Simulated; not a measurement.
# Lu4Se8, r2SCAN: a self-consistent calculation at fixed positions

Program: an electronic-structure code (development build), plane waves with its own PAW datasets. The cell is a known structure type with other elements put in, then strained and with its atoms displaced. It was generated, and needn't be a real material.

## Input

Lengths are in Å, energies in eV and positions fractional. Keys for the starting density, mixing and convergence are left out.

```yaml
crystal:
  lattice:
    - [3.516368, 0.014534, 0.017768]
    - [-1.745597, 3.067337, 0.003625]
    - [0.130365, 0.105981, 25.877127]
  atoms:
    - { symbol: Lu, position: [0.012459, 0.995702, 0.250506] }
    - { symbol: Lu, position: [0.973459, 0.97665, 0.745909] }
    - { symbol: Se, position: [0.990142, 0.974528, 0.432904] }
    - { symbol: Se, position: [0.006976, 0.990916, 0.565669] }
    - { symbol: Se, position: [0.654384, 0.330165, 0.185004] }
    - { symbol: Se, position: [0.667019, 0.341739, 0.81658] }
    - { symbol: Lu, position: [0.308855, 0.691825, 0.498059] }
    - { symbol: Lu, position: [0.993247, 0.008415, 0.001937] }
    - { symbol: Se, position: [0.700776, 0.361804, 0.316459] }
    - { symbol: Se, position: [0.631259, 0.31872, 0.682701] }
    - { symbol: Se, position: [0.324942, 0.635971, 0.065431] }
    - { symbol: Se, position: [0.332523, 0.657277, 0.932696] }
kpoints:
  mp_grid: { grid: [6, 6, 1], shift: [0.5, 0.5, 0.0] }
magnetization:
  spin_polarized: false
scf:
  occupations: { method: gaussian, width: 0.0159 }
  lower_state_search: "off"
hamiltonian:
  pseudopotentials: { kind: paw }
  xc: r2scan
basis:
  ecutwfc: 500
```

## Result

- Free energy: -102812.1598 eV per cell, -8567.6800 eV per atom (its zero depends on the PAW datasets)
- Energy extrapolated to zero smearing: -102812.1589 eV per cell
- Valence electrons: 228
- k-points at the start of the run: 18
- Spin: not polarised

Electrons near each atom are the smooth valence density's integral over a sphere (radii in Å: Lu 1.40, Se 1.40). The spheres may overlap, only waves up to 11 Å⁻¹ are summed, and the values aren't ionic charges.

| Atom | Electrons |
|---|---|
| Lu 1 | 23.21 |
| Lu 2 | 23.17 |
| Se 3 | 15.17 |
| Se 4 | 15.10 |
| Se 5 | 15.13 |
| Se 6 | 15.01 |
| Lu 7 | 23.23 |
| Lu 8 | 23.19 |
| Se 9 | 15.13 |
| Se 10 | 15.21 |
| Se 11 | 15.19 |
| Se 12 | 15.04 |

Long-wave Fourier components of the smooth valence density, as its integral over the cell times exp(-iG·r), in electrons:

| h k l | d, Å | Re | Im |
|---|---|---|---|
| 0 0 1 | 25.875 | -0.92 | -0.67 |
| 0 0 2 | 12.938 | -0.01 | -0.57 |
| 0 0 3 | 8.625 | 2.26 | -0.97 |
| 0 0 4 | 6.469 | 78.8 | 1.95 |
| 0 0 5 | 5.175 | -2.67 | -3.86 |
| 0 0 6 | 4.313 | 0.09 | -4.38 |
| 0 0 7 | 3.696 | 2.74 | -2.91 |
| 0 0 8 | 3.234 | -18.8 | 1.78 |
| 0 1 0 | 3.074 | 31.4 | 0.93 |
| 1 0 0 | 3.063 | 34.7 | 4.13 |
| 0 1 1 | 3.056 | -9.80 | -1.75 |
| 0 1 -1 | 3.050 | -8.10 | -5.22 |
| 1 0 1 | 3.046 | -8.99 | -4.85 |
| 1 -1 0 | 3.042 | 31.9 | -9.52 |

This state isn't known to be the ground state.
